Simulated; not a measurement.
# Se4Sb2Tl2, PBE: a self-consistent calculation at fixed positions

Program: an electronic-structure code (development build), plane waves with its own PAW datasets. The cell matches entry 1530590 of the Crystallography Open Database, at 0.987 times its volume per atom.

## Input

Lengths are in Å, energies in eV and positions fractional. Keys for the starting density, mixing and convergence are left out.

```yaml
crystal:
  lattice:
    - [4.161933, 0.0, 0.0]
    - [0.0, 4.48055, 0.0]
    - [0.0, 0.0, 11.948132]
  atoms:
    - { symbol: Se, position: [0.0, 0.5, 0.272] }
    - { symbol: Se, position: [0.5, 0.5, 0.772] }
    - { symbol: Se, position: [0.0, 0.5, 0.728] }
    - { symbol: Se, position: [0.5, 0.5, 0.228] }
    - { symbol: Sb, position: [0.0, 0.0, 0.0] }
    - { symbol: Sb, position: [0.5, 0.0, 0.5] }
    - { symbol: Tl, position: [0.5, 0.5, 0.0] }
    - { symbol: Tl, position: [0.0, 0.5, 0.5] }
kpoints:
  mp_grid: { grid: [4, 4, 2], shift: [0.0, 0.0, 0.5] }
magnetization:
  spin_polarized: false
scf:
  occupations: { method: fermi_dirac }
  lower_state_search: "off"
hamiltonian:
  pseudopotentials: { kind: paw }
  xc: pbe
basis:
  ecutwfc: 420
```

## Result

- Free energy: -57727.2203 eV per cell, -7215.9025 eV per atom (its zero depends on the PAW datasets)
- Energy extrapolated to zero smearing: -57727.0882 eV per cell
- Valence electrons: 120
- k-points at the start of the run: 9
- Spin: not polarised

Electrons near each atom are the smooth valence density's integral over a sphere (radii in Å: Se 1.40, Sb 1.40, Tl 1.40). The spheres may overlap, only waves up to 11 Å⁻¹ are summed, and the values aren't ionic charges.

| Atom | Electrons |
|---|---|
| Se 1 | 15.49 |
| Se 2 | 15.49 |
| Se 3 | 15.49 |
| Se 4 | 15.49 |
| Sb 5 | 12.93 |
| Sb 6 | 12.93 |
| Tl 7 | 11.36 |
| Tl 8 | 11.36 |

Long-wave Fourier components of the smooth valence density, as the integral over the cell of the density times exp(-iG·r), in electrons:

| h k l | d, Å | Re | Im |
|---|---|---|---|
| 0 0 2 | 5.974 | -7.79 | 0.00 |
| 0 1 0 | 4.481 | -48.6 | 0.00 |
| 1 0 1 | 3.930 | -3.07 | 0.00 |
| 1 0 -1 | 3.930 | -3.07 | 0.00 |
| 0 1 2 | 3.584 | 49.9 | 0.00 |
| 0 1 -2 | 3.584 | 49.9 | 0.00 |
| 0 0 4 | 2.987 | 68.2 | 0.00 |
| 1 1 1 | 2.955 | 36.9 | 0.00 |
| 1 1 -1 | 2.955 | 36.9 | 0.00 |
| 1 -1 1 | 2.955 | 36.9 | 0.00 |
| 1 -1 -1 | 2.955 | 36.9 | 0.00 |
| 1 0 3 | 2.877 | 21.0 | 0.00 |
| 1 0 -3 | 2.877 | 21.0 | 0.00 |
| 0 1 4 | 2.485 | -28.1 | 0.00 |

This state isn't known to be the ground state.
